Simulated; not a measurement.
# Hg2Y2Cd2Se6, a composed functional: a self-consistent calculation at fixed positions

Program: an electronic-structure code (development build), plane waves with its own PAW datasets. The cell is a slab in vacuum. It was generated, and needn't be a real material.

## Input

Lengths are in Å, energies in eV and positions fractional. Keys for the starting density, mixing and convergence are left out.

```yaml
crystal:
  lattice:
    - [7.851133, 0.0, 0.0]
    - [0.075175, 10.781855, 0.0]
    - [0.0, 0.0, 20.51187808]
  atoms:
    - { symbol: Hg, position: [0.574613, 0.766536, 0.4466598] }
    - { symbol: Hg, position: [0.584172, 0.225766, 0.55634707] }
    - { symbol: "Y", position: [0.126015, 0.995142, 0.49976434] }
    - { symbol: "Y", position: [0.082968, 0.503294, 0.52186345] }
    - { symbol: Cd, position: [0.212006, 0.766619, 0.58560596] }
    - { symbol: Cd, position: [0.960465, 0.238936, 0.41439404] }
    - { symbol: Se, position: [0.343718, 0.96111, 0.58446957] }
    - { symbol: Se, position: [0.771742, 0.447464, 0.43140723] }
    - { symbol: Se, position: [0.80814, 0.057642, 0.43582958] }
    - { symbol: Se, position: [0.370406, 0.525839, 0.57225727] }
    - { symbol: Se, position: [0.940471, 0.755584, 0.53218374] }
    - { symbol: Se, position: [0.163528, 0.228883, 0.51325405] }
kpoints:
  mp_grid: { grid: [3, 2, 1], shift: [0.0, 0.0, 0.0] }
magnetization:
  spin_polarized: false
scf:
  occupations: { method: fermi_dirac }
  lower_state_search: "off"
hamiltonian:
  pseudopotentials: { kind: paw }
  xc: { exchange: { slater: 0.87, rpbe: 0.13 }, correlation: lyp }
efield:
  axis: 3
  dipole_correction: true
basis:
  ecutwfc: 420
```

## Result

- Free energy: -82714.1654 eV per cell, -6892.8471 eV per atom (its zero depends on the PAW datasets)
- Energy extrapolated to zero smearing: -82714.0106 eV per cell
- Valence electrons: 198
- k-points at the start of the run: 4
- Spin: not polarised

Electrons near each atom are the smooth valence density's integral over a sphere (radii in Å: Hg 1.40, Y 1.40, Cd 1.40, Se 1.40). The spheres may overlap, only waves up to 11 Å⁻¹ are summed, and the values aren't ionic charges.

| Atom | Electrons |
|---|---|
| Hg 1 | 18.41 |
| Hg 2 | 18.39 |
| Y 3 | 9.00 |
| Y 4 | 8.82 |
| Cd 5 | 18.95 |
| Cd 6 | 18.86 |
| Se 7 | 15.15 |
| Se 8 | 14.73 |
| Se 9 | 14.96 |
| Se 10 | 14.93 |
| Se 11 | 15.00 |
| Se 12 | 15.04 |

Long-wave Fourier components of the smooth valence density, as its integral over the cell times exp(-iG·r), in electrons:

| h k l | d, Å | Re | Im |
|---|---|---|---|
| 0 0 1 | 20.512 | -181 | 8.47 |
| 0 1 0 | 10.782 | 10.4 | -3.52 |
| 0 0 2 | 10.256 | 134 | -14.7 |
| 0 1 1 | 9.544 | -25.0 | 4.53 |
| 0 1 -1 | 9.544 | 6.43 | 2.49 |
| 1 0 0 | 7.851 | 15.0 | -8.84 |
| 0 1 2 | 7.431 | 31.7 | -4.46 |
| 0 1 -2 | 7.431 | -18.9 | -2.50 |
| 1 0 1 | 7.332 | 19.7 | -6.63 |
| 1 0 -1 | 7.332 | -49.3 | 21.8 |
| 0 0 3 | 6.837 | -72.8 | 17.5 |
| 1 1 0 | 6.368 | 22.2 | -18.2 |
| 1 -1 0 | 6.326 | -16.5 | 8.51 |
| 1 0 2 | 6.234 | -45.0 | 18.8 |

This state isn't known to be the ground state.
